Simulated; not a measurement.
# Co2C2Cl6, LDA +U: a self-consistent calculation at fixed positions

Program: an electronic-structure code (development build), plane waves with its own PAW datasets. The cell is a known structure type with other elements put in, at an estimated volume. It was generated, and needn't be a real material.

## Input

Lengths are in Å, energies in eV and positions fractional. Keys for the starting density, mixing and convergence are left out.

```yaml
crystal:
  lattice:
    - [3.0370483, 5.26031896, 0.0]
    - [-3.0370483, 5.26031896, 0.0]
    - [-3.0370483, 1.75343491, 6.03063229]
  atoms:
    - { symbol: Co, position: [0.0, 0.0, 0.0] }
    - { symbol: Co, position: [0.5, 0.0, 0.5] }
    - { symbol: C, position: [0.25, 0.5, 0.75] }
    - { symbol: C, position: [0.75, 0.5, 0.25] }
    - { symbol: Cl, position: [0.528, 0.222, 0.75] }
    - { symbol: Cl, position: [0.25, 0.778, 0.75] }
    - { symbol: Cl, position: [0.972, 0.5, 0.75] }
    - { symbol: Cl, position: [0.472, 0.778, 0.25] }
    - { symbol: Cl, position: [0.75, 0.222, 0.25] }
    - { symbol: Cl, position: [0.028, 0.5, 0.25] }
kpoints:
  mp_grid: { grid: [4, 4, 3], shift: [0.0, 0.5, 0.5] }
magnetization:
  spin_polarized: true
scf:
  occupations: { method: fermi_dirac }
hamiltonian:
  pseudopotentials: { kind: paw }
  xc: lda
  hubbard:
    projectors: all-electron-ortho-atomic
    sites: [{ species: Co, l: d, u: 3.33, j: 0.95 }]
basis:
  ecutwfc: 420
```

## Result

- Free energy: -16865.8401 eV per cell, -1686.5840 eV per atom (its zero depends on the PAW datasets)
- Energy extrapolated to zero smearing: -16865.8187 eV per cell
- Valence electrons: 84
- k-points at the start of the run: 24 (the crystal's symmetry wasn't imposed)
- Spin: collinear
- Total spin moment of the cell: about 0.0 μB

Electrons near each atom are the smooth valence density's integral over a sphere (radii in Å: Co 1.39, C 1.06, Cl 1.28). The spheres may overlap, only waves up to 11 Å⁻¹ are summed, and the values aren't ionic charges. The spin moments are the program's own, from other spheres that don't overlap.

| Atom | Electrons | Spin moment, μB |
|---|---|---|
| Co 1 | 16.00 | -1.89 |
| Co 2 | 16.00 | 1.89 |
| C 3 | 4.38 | 0.00 |
| C 4 | 4.38 | 0.00 |
| Cl 5 | 6.43 | 0.00 |
| Cl 6 | 6.43 | 0.00 |
| Cl 7 | 6.43 | 0.00 |
| Cl 8 | 6.43 | 0.00 |
| Cl 9 | 6.43 | 0.00 |
| Cl 10 | 6.43 | 0.00 |

Long-wave Fourier components of the smooth valence density, as its integral over the cell times exp(-iG·r), in electrons:

| h k l | d, Å | Re | Im |
|---|---|---|---|
| 0 1 0 | 4.547 | 16.5 | 0.00 |
| 1 0 -1 | 4.547 | 16.5 | 0.00 |
| 1 1 1 | 4.547 | 16.5 | 0.00 |
| 1 1 -1 | 3.429 | 36.9 | 0.00 |
| 0 1 2 | 3.429 | 36.9 | 0.00 |
| 1 0 1 | 3.429 | 36.9 | 0.00 |
| 1 -1 -1 | 3.037 | 21.0 | 0.00 |
| 1 2 1 | 3.037 | 21.0 | 0.00 |
| 2 1 0 | 3.037 | 21.0 | 0.00 |
| 0 0 2 | 3.015 | 0.87 | 0.00 |
| 1 -1 0 | 2.712 | -13.6 | 0.00 |
| 1 -1 -2 | 2.712 | 13.6 | 0.00 |
| 1 2 0 | 2.712 | 13.6 | 0.00 |
| 2 1 -1 | 2.712 | -13.6 | 0.00 |

This state isn't known to be the ground state.
